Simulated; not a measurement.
# Si4O8, r2SCAN: a self-consistent calculation at fixed positions

Program: an electronic-structure code (development build), plane waves with its own PAW datasets. The cell matches entry 9006306 of the Crystallography Open Database, at 1.003 times its volume per atom.

## Input

Lengths are in Å, energies in eV and positions fractional. Keys for the starting density, mixing and convergence are left out.

```yaml
crystal:
  lattice:
    - [4.16409389, 0.0, 0.0]
    - [0.0, 4.13296703, 0.0]
    - [-1.46495435, 0.0, 7.28160451]
  atoms:
    - { symbol: Si, position: [0.18244, 0.0, 0.69651] }
    - { symbol: Si, position: [0.81756, 0.0, 0.30349] }
    - { symbol: Si, position: [0.38098, 0.58564, 0.17797] }
    - { symbol: Si, position: [0.61902, 0.58564, 0.82203] }
    - { symbol: O, position: [0.02399, 0.752, 0.18927] }
    - { symbol: O, position: [0.97601, 0.752, 0.81073] }
    - { symbol: O, position: [0.5, 0.73859, 0.0] }
    - { symbol: O, position: [0.38562, 0.71473, 0.64074] }
    - { symbol: O, position: [0.61438, 0.71473, 0.35926] }
    - { symbol: O, position: [0.0, 0.15907, 0.5] }
    - { symbol: O, position: [0.48963, 0.20196, 0.18802] }
    - { symbol: O, position: [0.51037, 0.20196, 0.81198] }
kpoints:
  mp_grid: { grid: [5, 4, 3], shift: [0.5, 0.0, 0.5] }
magnetization:
  spin_polarized: false
scf:
  occupations: { method: gaussian, width: 0.0133 }
  lower_state_search: "off"
hamiltonian:
  pseudopotentials: { kind: paw }
  xc: r2scan
basis:
  ecutwfc: 500
```

## Result

- Free energy: -7113.1218 eV per cell, -592.7602 eV per atom (its zero depends on the PAW datasets)
- Energy extrapolated to zero smearing: -7113.1218 eV per cell
- Valence electrons: 64
- k-points at the start of the run: 24
- Spin: not polarised

Electrons near each atom are the smooth valence density's integral over a sphere (radii in Å: Si 1.40, O 0.95). The spheres may overlap, only waves up to 11 Å⁻¹ are summed, and the values aren't ionic charges.

| Atom | Electrons |
|---|---|
| Si 1 | 7.04 |
| Si 2 | 7.04 |
| Si 3 | 7.23 |
| Si 4 | 7.23 |
| O 5 | 5.97 |
| O 6 | 5.97 |
| O 7 | 6.06 |
| O 8 | 6.13 |
| O 9 | 6.13 |
| O 10 | 5.96 |
| O 11 | 5.97 |
| O 12 | 5.97 |

Long-wave Fourier components of the smooth valence density, as its integral over the cell times exp(-iG·r), in electrons:

| h k l | d, Å | Re | Im |
|---|---|---|---|
| 0 0 1 | 7.282 | 1.90 | 0.00 |
| 0 1 0 | 4.133 | 3.87 | 13.8 |
| 1 0 0 | 4.082 | -9.48 | 0.00 |
| 1 0 -1 | 3.905 | -11.1 | 0.00 |
| 0 0 2 | 3.641 | -10.1 | 0.00 |
| 0 1 1 | 3.594 | -2.29 | 3.71 |
| 0 1 -1 | 3.594 | -2.29 | 3.71 |
| 1 0 1 | 3.295 | -2.54 | 0.00 |
| 1 0 -2 | 3.030 | 11.0 | 0.00 |
| 1 1 0 | 2.904 | 3.37 | 2.08 |
| 1 -1 0 | 2.904 | 3.37 | -2.08 |
| 1 1 -1 | 2.838 | -4.27 | 6.39 |
| 1 -1 -1 | 2.838 | -4.27 | -6.39 |
| 0 1 2 | 2.732 | 0.26 | -2.00 |

This state isn't known to be the ground state.
